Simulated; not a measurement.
# Ru4Ag8, r2SCAN: a self-consistent calculation at fixed positions

Program: an electronic-structure code (development build), plane waves with its own PAW datasets. The cell is a known structure type with other elements put in, at an estimated volume. It was generated, and needn't be a real material.

## Input

Lengths are in Å, energies in eV and positions fractional. Keys for the starting density, mixing and convergence are left out.

```yaml
crystal:
  lattice:
    - [6.03513516, 0.0, 0.0]
    - [0.0, 6.03513516, 0.0]
    - [0.0, 0.0, 6.03513516]
  atoms:
    - { symbol: Ru, position: [0.0, 0.0, 0.0] }
    - { symbol: Ru, position: [0.5, 0.0, 0.5] }
    - { symbol: Ru, position: [0.5, 0.5, 0.0] }
    - { symbol: Ru, position: [0.0, 0.5, 0.5] }
    - { symbol: Ag, position: [0.35115, 0.35115, 0.35115] }
    - { symbol: Ag, position: [0.14885, 0.64885, 0.85115] }
    - { symbol: Ag, position: [0.85115, 0.14885, 0.64885] }
    - { symbol: Ag, position: [0.64885, 0.85115, 0.14885] }
    - { symbol: Ag, position: [0.64885, 0.64885, 0.64885] }
    - { symbol: Ag, position: [0.85115, 0.35115, 0.14885] }
    - { symbol: Ag, position: [0.14885, 0.85115, 0.35115] }
    - { symbol: Ag, position: [0.35115, 0.14885, 0.85115] }
kpoints:
  mp_grid: { grid: [3, 3, 3], shift: [0.0, 0.0, 0.0] }
magnetization:
  spin_polarized: false
scf:
  occupations: { method: tetrahedron }
  lower_state_search: "off"
hamiltonian:
  pseudopotentials: { kind: paw }
  xc: r2scan
basis:
  ecutwfc: 500
```

## Result

- Free energy: -84376.5864 eV per cell, -7031.3822 eV per atom (its zero depends on the PAW datasets)
- Valence electrons: 216
- k-points at the start of the run: 4
- Spin: not polarised

Electrons near each atom are the smooth valence density's integral over a sphere (radii in Å: Ru 1.40, Ag 1.40). The spheres may overlap, only waves up to 11 Å⁻¹ are summed, and the values aren't ionic charges.

| Atom | Electrons |
|---|---|
| Ru 1 | 15.36 |
| Ru 2 | 15.36 |
| Ru 3 | 15.36 |
| Ru 4 | 15.36 |
| Ag 5 | 18.27 |
| Ag 6 | 18.27 |
| Ag 7 | 18.27 |
| Ag 8 | 18.27 |
| Ag 9 | 18.27 |
| Ag 10 | 18.27 |
| Ag 11 | 18.27 |
| Ag 12 | 18.27 |

Long-wave Fourier components of the smooth valence density, as its integral over the cell times exp(-iG·r), in electrons:

| h k l | d, Å | Re | Im |
|---|---|---|---|
| 1 1 1 | 3.484 | 20.4 | 0.00 |
| 1 1 -1 | 3.484 | 20.4 | 0.00 |
| 1 -1 1 | 3.484 | 20.4 | 0.00 |
| 1 -1 -1 | 3.484 | 20.4 | 0.00 |
| 0 0 2 | 3.018 | 8.93 | 0.00 |
| 0 2 0 | 3.018 | 8.93 | 0.00 |
| 2 0 0 | 3.018 | 8.93 | 0.00 |
| 0 2 1 | 2.699 | 71.2 | 0.00 |
| 0 2 -1 | 2.699 | -71.2 | 0.00 |
| 1 0 2 | 2.699 | 71.2 | 0.00 |
| 1 0 -2 | 2.699 | -71.2 | 0.00 |
| 2 1 0 | 2.699 | 71.2 | 0.00 |
| 2 -1 0 | 2.699 | -71.2 | 0.00 |
| 1 1 2 | 2.464 | -38.8 | 0.00 |

This state isn't known to be the ground state.
